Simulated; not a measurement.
# Ru4Th2, a composed functional: a self-consistent calculation at fixed positions

Program: an electronic-structure code (development build), plane waves with its own PAW datasets. The cell is a known structure type with other elements put in, at an estimated volume. It was generated, and needn't be a real material.

## Input

Lengths are in Å, energies in eV and positions fractional. Keys for the starting density, mixing and convergence are left out.

```yaml
crystal:
  lattice:
    - [0.0, 3.863607, 3.863607]
    - [3.863607, 0.0, 3.863607]
    - [3.863607, 3.863607, 0.0]
  atoms:
    - { symbol: Ru, position: [0.625, 0.625, 0.625] }
    - { symbol: Ru, position: [0.125, 0.625, 0.625] }
    - { symbol: Ru, position: [0.625, 0.625, 0.125] }
    - { symbol: Ru, position: [0.625, 0.125, 0.625] }
    - { symbol: Th, position: [0.0, 0.0, 0.0] }
    - { symbol: Th, position: [0.25, 0.25, 0.25] }
kpoints:
  mp_grid: { grid: [4, 4, 4], shift: [0.0, 0.0, 0.0] }
magnetization:
  spin_polarized: false
scf:
  occupations: { method: fermi_dirac }
  lower_state_search: "off"
hamiltonian:
  pseudopotentials: { kind: paw }
  xc: { exchange: r2scan, correlation: pbesol }
basis:
  ecutwfc: 500
```

## Result

- Free energy: -50115.4323 eV per cell, -8352.5721 eV per atom (its zero depends on the PAW datasets)
- Energy extrapolated to zero smearing: -50115.3260 eV per cell
- Valence electrons: 88
- k-points at the start of the run: 8
- Spin: not polarised

Electrons near each atom are the smooth valence density's integral over a sphere (radii in Å: Ru 1.40, Th 1.40). The spheres may overlap, only waves up to 11 Å⁻¹ are summed, and the values aren't ionic charges.

| Atom | Electrons |
|---|---|
| Ru 1 | 15.24 |
| Ru 2 | 15.24 |
| Ru 3 | 15.24 |
| Ru 4 | 15.24 |
| Th 5 | 8.66 |
| Th 6 | 8.66 |

Long-wave Fourier components of the smooth valence density, as its integral over the cell times exp(-iG·r), in electrons:

| h k l | d, Å | Re | Im |
|---|---|---|---|
| 0 0 1 | 4.461 | -10.9 | 10.9 |
| 0 1 0 | 4.461 | -10.9 | 10.9 |
| 1 0 0 | 4.461 | -10.9 | 10.9 |
| 1 1 1 | 4.461 | -10.9 | -10.9 |
| 0 1 -1 | 2.732 | 5.98 | 0.00 |
| 1 0 -1 | 2.732 | 5.98 | 0.00 |
| 1 1 2 | 2.732 | 5.98 | 0.00 |
| 1 2 1 | 2.732 | 5.98 | 0.00 |
| 1 -1 0 | 2.732 | 5.98 | 0.00 |
| 2 1 1 | 2.732 | 5.98 | 0.00 |
| 0 1 2 | 2.330 | 12.3 | 12.3 |
| 0 2 1 | 2.330 | 12.3 | 12.3 |
| 1 0 2 | 2.330 | 12.3 | 12.3 |
| 1 1 -1 | 2.330 | 12.3 | -12.3 |

This state isn't known to be the ground state.
